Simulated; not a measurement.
# InW2, a composed functional: a self-consistent calculation at fixed positions

Program: an electronic-structure code (development build), plane waves with its own PAW datasets. The cell is a known structure type with other elements put in, at an estimated volume. It was generated, and needn't be a real material.

## Input

Lengths are in Å, energies in eV and positions fractional. Keys for the starting density, mixing and convergence are left out.

```yaml
crystal:
  lattice:
    - [0.0, 2.925964, 2.925964]
    - [2.925964, 0.0, 2.925964]
    - [2.925964, 2.925964, 0.0]
  atoms:
    - { symbol: In, position: [0.0, 0.0, 0.0] }
    - { symbol: W, position: [0.25, 0.25, 0.25] }
    - { symbol: W, position: [0.75, 0.75, 0.75] }
kpoints:
  mp_grid: { grid: [3, 3, 3], shift: [0, 0, 0] }
magnetization:
  spin_polarized: false
scf:
  occupations: { method: methfessel_paxton, width: 0.2984 }
hamiltonian:
  pseudopotentials: { kind: paw }
  xc: { preset: r2scan0, exx: 0.331 }
basis:
  ecutwfc: 500
```

## Result

The hybrid ran on the mesh above. Its free energy and density were then corrected to a 5×5×5 mesh, by adding the change that an r2SCAN run showed between the two meshes.

- Free energy: -26387.8768 eV per cell, -8795.9589 eV per atom (its zero depends on the PAW datasets)
- Valence electrons: 41
- k-points at the start of the run: 4
- Spin: not polarised

Electrons near each atom are the smooth valence density's integral over a sphere (radii in Å: In 1.40, W 1.40). The spheres may overlap, only waves up to 11 Å⁻¹ are summed, and the values aren't ionic charges.

| Atom | Electrons |
|---|---|
| In 1 | 12.80 |
| W 2 | 12.66 |
| W 3 | 12.66 |

Long-wave Fourier components of the smooth valence density, as its integral over the cell times exp(-iG·r), in electrons:

| h k l | d, Å | Re | Im |
|---|---|---|---|
| 0 0 1 | 3.379 | 8.34 | 0.00 |
| 0 1 0 | 3.379 | 8.34 | 0.00 |
| 1 0 0 | 3.379 | 8.34 | 0.00 |
| 1 1 1 | 3.379 | 8.34 | 0.00 |
| 0 1 1 | 2.926 | -6.72 | 0.00 |
| 1 0 1 | 2.926 | -6.72 | 0.00 |
| 1 1 0 | 2.926 | -6.72 | 0.00 |
| 0 1 -1 | 2.069 | 13.2 | 0.00 |
| 1 0 -1 | 2.069 | 13.2 | 0.00 |
| 1 1 2 | 2.069 | 13.2 | 0.00 |
| 1 2 1 | 2.069 | 13.2 | 0.00 |
| 1 -1 0 | 2.069 | 13.2 | 0.00 |
| 2 1 1 | 2.069 | 13.2 | 0.00 |
| 0 1 2 | 1.764 | 3.72 | 0.00 |

This state isn't known to be the ground state.
